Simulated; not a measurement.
# Cl6Na2, r2SCAN: a self-consistent calculation at fixed positions

Program: an electronic-structure code (development build), plane waves with its own PAW datasets. The cell is a known structure type with other elements put in, at an estimated volume. It was generated, and needn't be a real material.

## Input

Lengths are in Å, energies in eV and positions fractional. Keys for the starting density, mixing and convergence are left out.

```yaml
crystal:
  lattice:
    - [7.337842, 0.0, 0.0]
    - [-3.668921, 6.354758, 0.0]
    - [0.0, 0.0, 4.188793]
  atoms:
    - { symbol: Cl, position: [0.3877, 0.3019, 0.25] }
    - { symbol: Cl, position: [0.0858, 0.3877, 0.75] }
    - { symbol: Cl, position: [0.6981, 0.0858, 0.25] }
    - { symbol: Cl, position: [0.6123, 0.6981, 0.75] }
    - { symbol: Cl, position: [0.9142, 0.6123, 0.25] }
    - { symbol: Cl, position: [0.3019, 0.9142, 0.75] }
    - { symbol: Na, position: [0.3333, 0.6667, 0.25] }
    - { symbol: Na, position: [0.6666, 0.3333, 0.75] }
kpoints:
  mp_grid: { grid: [3, 3, 4], shift: [0.0, 0.0, 0.5] }
magnetization:
  spin_polarized: false
scf:
  occupations: { method: gaussian, width: 0.0379 }
  lower_state_search: "off"
hamiltonian:
  pseudopotentials: { kind: paw }
  xc: r2scan
total_charge: 1
basis:
  ecutwfc: 500
```

## Result

- Free energy: -9482.9318 eV per cell, -1185.3665 eV per atom (its zero depends on the PAW datasets)
- Energy extrapolated to zero smearing: -9482.9234 eV per cell
- Valence electrons: 59
- k-points at the start of the run: 10
- Spin: not polarised

Electrons near each atom are the smooth valence density's integral over a sphere (radii in Å: Cl 1.28, Na 1.40). The spheres may overlap, only waves up to 11 Å⁻¹ are summed, and the values aren't ionic charges.

| Atom | Electrons |
|---|---|
| Cl 1 | 5.88 |
| Cl 2 | 5.88 |
| Cl 3 | 5.88 |
| Cl 4 | 5.88 |
| Cl 5 | 5.88 |
| Cl 6 | 5.88 |
| Na 7 | 8.24 |
| Na 8 | 8.24 |

Long-wave Fourier components of the smooth valence density, as its integral over the cell times exp(-iG·r), in electrons:

| h k l | d, Å | Re | Im |
|---|---|---|---|
| 0 1 0 | 6.355 | -10.7 | 0.00 |
| 1 0 0 | 6.355 | -10.7 | 0.00 |
| 1 -1 0 | 6.355 | -10.7 | 0.00 |
| 1 1 0 | 3.669 | 4.46 | 0.00 |
| 1 -2 0 | 3.669 | 4.46 | 0.00 |
| 2 -1 0 | 3.669 | 4.46 | 0.01 |
| 0 1 1 | 3.497 | 5.47 | 0.00 |
| 0 1 -1 | 3.497 | -5.47 | 0.00 |
| 1 0 1 | 3.497 | -5.47 | 0.00 |
| 1 0 -1 | 3.497 | 5.47 | 0.00 |
| 1 -1 1 | 3.497 | 5.47 | 0.00 |
| 1 -1 -1 | 3.497 | -5.47 | 0.00 |
| 0 2 0 | 3.177 | -7.92 | 0.00 |
| 2 0 0 | 3.177 | -7.91 | 0.00 |

This state isn't known to be the ground state.
